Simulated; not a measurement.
# V2O8Nb, PBEsol: a self-consistent calculation at fixed positions

Program: an electronic-structure code (development build), plane waves with its own PAW datasets. The cell is a known structure type with other elements put in, at an estimated volume. It was generated, and needn't be a real material.

## Input

Lengths are in Å, energies in eV and positions fractional. Keys for the starting density, mixing and convergence are left out.

```yaml
crystal:
  lattice:
    - [0.0, 3.650034, 0.0]
    - [9.780477, -1.825017, 0.0]
    - [0.0, 0.0, -4.164265]
  atoms:
    - { symbol: V, position: [0.1866, 0.3732, 0.0246] }
    - { symbol: V, position: [0.8134, 0.6268, 0.0246] }
    - { symbol: O, position: [0.189, 0.378, 0.4823] }
    - { symbol: O, position: [0.811, 0.622, 0.4823] }
    - { symbol: O, position: [0.0961, 0.1922, 0.9064] }
    - { symbol: O, position: [0.9039, 0.8078, 0.9064] }
    - { symbol: Nb, position: [0.0, 0.0, 0.0284] }
    - { symbol: O, position: [0.7018, 0.4036, 0.8885] }
    - { symbol: O, position: [0.2982, 0.5964, 0.8885] }
    - { symbol: O, position: [0.0, 0.0, 0.4446] }
    - { symbol: O, position: [0.5, 0.0, 0.0704] }
kpoints:
  mp_grid: { grid: [5, 2, 4], shift: [0.0, 0.0, 0.0] }
magnetization:
  spin_polarized: false
scf:
  occupations: { method: fermi_dirac }
  lower_state_search: "off"
hamiltonian:
  pseudopotentials: { kind: paw }
  xc: pbesol
basis:
  ecutwfc: 420
```

## Result

- Free energy: -14752.1897 eV per cell, -1341.1082 eV per atom (its zero depends on the PAW datasets)
- Energy extrapolated to zero smearing: -14752.1150 eV per cell
- Valence electrons: 87
- k-points at the start of the run: 18
- Spin: not polarised

Electrons near each atom are the smooth valence density's integral over a sphere (radii in Å: V 1.40, O 0.95, Nb 1.40). The spheres may overlap, only waves up to 11 Å⁻¹ are summed, and the values aren't ionic charges.

| Atom | Electrons |
|---|---|
| V 1 | 12.91 |
| V 2 | 12.91 |
| O 3 | 5.42 |
| O 4 | 5.42 |
| O 5 | 5.64 |
| O 6 | 5.64 |
| Nb 7 | 12.99 |
| O 8 | 5.59 |
| O 9 | 5.59 |
| O 10 | 5.71 |
| O 11 | 5.85 |

Long-wave Fourier components of the smooth valence density, as its integral over the cell times exp(-iG·r), in electrons:

| h k l | d, Å | Re | Im |
|---|---|---|---|
| 0 1 0 | 9.780 | -7.29 | 0.00 |
| 0 2 0 | 4.890 | 16.0 | 0.00 |
| 0 0 1 | 4.164 | 33.8 | 2.57 |
| 0 1 1 | 3.831 | -1.14 | -5.85 |
| 0 1 -1 | 3.831 | -1.14 | 5.85 |
| 1 0 0 | 3.588 | 23.6 | 0.00 |
| 1 -1 0 | 3.588 | 23.6 | 0.00 |
| 0 3 0 | 3.260 | 29.2 | 0.00 |
| 1 1 0 | 3.185 | -11.9 | 0.00 |
| 1 -2 0 | 3.185 | -11.9 | 0.00 |
| 0 2 1 | 3.171 | 2.80 | -6.60 |
| 0 2 -1 | 3.171 | 2.80 | 6.60 |
| 1 0 1 | 2.718 | 4.73 | 0.15 |
| 1 0 -1 | 2.718 | 4.73 | -0.15 |

This state isn't known to be the ground state.
